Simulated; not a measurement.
# SeCs2Cl6, PBE: a self-consistent calculation at fixed positions

Program: an electronic-structure code (development build), plane waves with its own PAW datasets. The cell matches entry 1010187 of the Crystallography Open Database, at 0.980 times its volume per atom.

## Input

Lengths are in Å, energies in eV and positions fractional. Keys for the starting density, mixing and convergence are left out.

```yaml
crystal:
  lattice:
    - [0.0, 5.095882, 5.095882]
    - [5.095882, 0.0, 5.095882]
    - [5.095882, 5.095882, 0.0]
  atoms:
    - { symbol: Se, position: [0.0, 0.0, 0.0] }
    - { symbol: Cs, position: [0.25, 0.25, 0.25] }
    - { symbol: Cs, position: [0.75, 0.75, 0.75] }
    - { symbol: Cl, position: [0.765, 0.235, 0.235] }
    - { symbol: Cl, position: [0.235, 0.765, 0.235] }
    - { symbol: Cl, position: [0.235, 0.765, 0.765] }
    - { symbol: Cl, position: [0.765, 0.235, 0.765] }
    - { symbol: Cl, position: [0.235, 0.235, 0.765] }
    - { symbol: Cl, position: [0.765, 0.765, 0.235] }
kpoints:
  mp_grid: { grid: [3, 3, 3], shift: [0.0, 0.0, 0.0] }
magnetization:
  spin_polarized: false
scf:
  occupations: { method: fermi_dirac }
  lower_state_search: "off"
hamiltonian:
  pseudopotentials: { kind: paw }
  xc: pbe
basis:
  ecutwfc: 420
```

## Result

- Free energy: -23297.9902 eV per cell, -2588.6656 eV per atom (its zero depends on the PAW datasets)
- Energy extrapolated to zero smearing: -23297.9902 eV per cell
- Valence electrons: 76
- k-points at the start of the run: 4
- Spin: not polarised

Electrons near each atom are the smooth valence density's integral over a sphere (radii in Å: Se 1.40, Cs 1.40, Cl 1.28). The spheres may overlap, only waves up to 11 Å⁻¹ are summed, and the values aren't ionic charges.

| Atom | Electrons |
|---|---|
| Se 1 | 14.89 |
| Cs 2 | 6.70 |
| Cs 3 | 6.70 |
| Cl 4 | 6.19 |
| Cl 5 | 6.19 |
| Cl 6 | 6.19 |
| Cl 7 | 6.19 |
| Cl 8 | 6.19 |
| Cl 9 | 6.19 |

Long-wave Fourier components of the smooth valence density, as its integral over the cell times exp(-iG·r), in electrons:

| h k l | d, Å | Re | Im |
|---|---|---|---|
| 0 0 1 | 5.884 | 17.3 | 0.00 |
| 0 1 0 | 5.884 | 17.3 | 0.00 |
| 1 0 0 | 5.884 | 17.3 | 0.00 |
| 1 1 1 | 5.884 | 17.3 | 0.00 |
| 0 1 1 | 5.096 | 12.9 | 0.00 |
| 1 0 1 | 5.096 | 12.9 | 0.00 |
| 1 1 0 | 5.096 | 12.9 | 0.00 |
| 0 1 -1 | 3.603 | 11.4 | 0.00 |
| 1 0 -1 | 3.603 | 11.4 | 0.00 |
| 1 1 2 | 3.603 | 11.4 | 0.00 |
| 1 2 1 | 3.603 | 11.4 | 0.00 |
| 1 -1 0 | 3.603 | 11.4 | 0.00 |
| 2 1 1 | 3.603 | 11.4 | 0.00 |
| 0 1 2 | 3.073 | 10.1 | 0.00 |

This state isn't known to be the ground state.
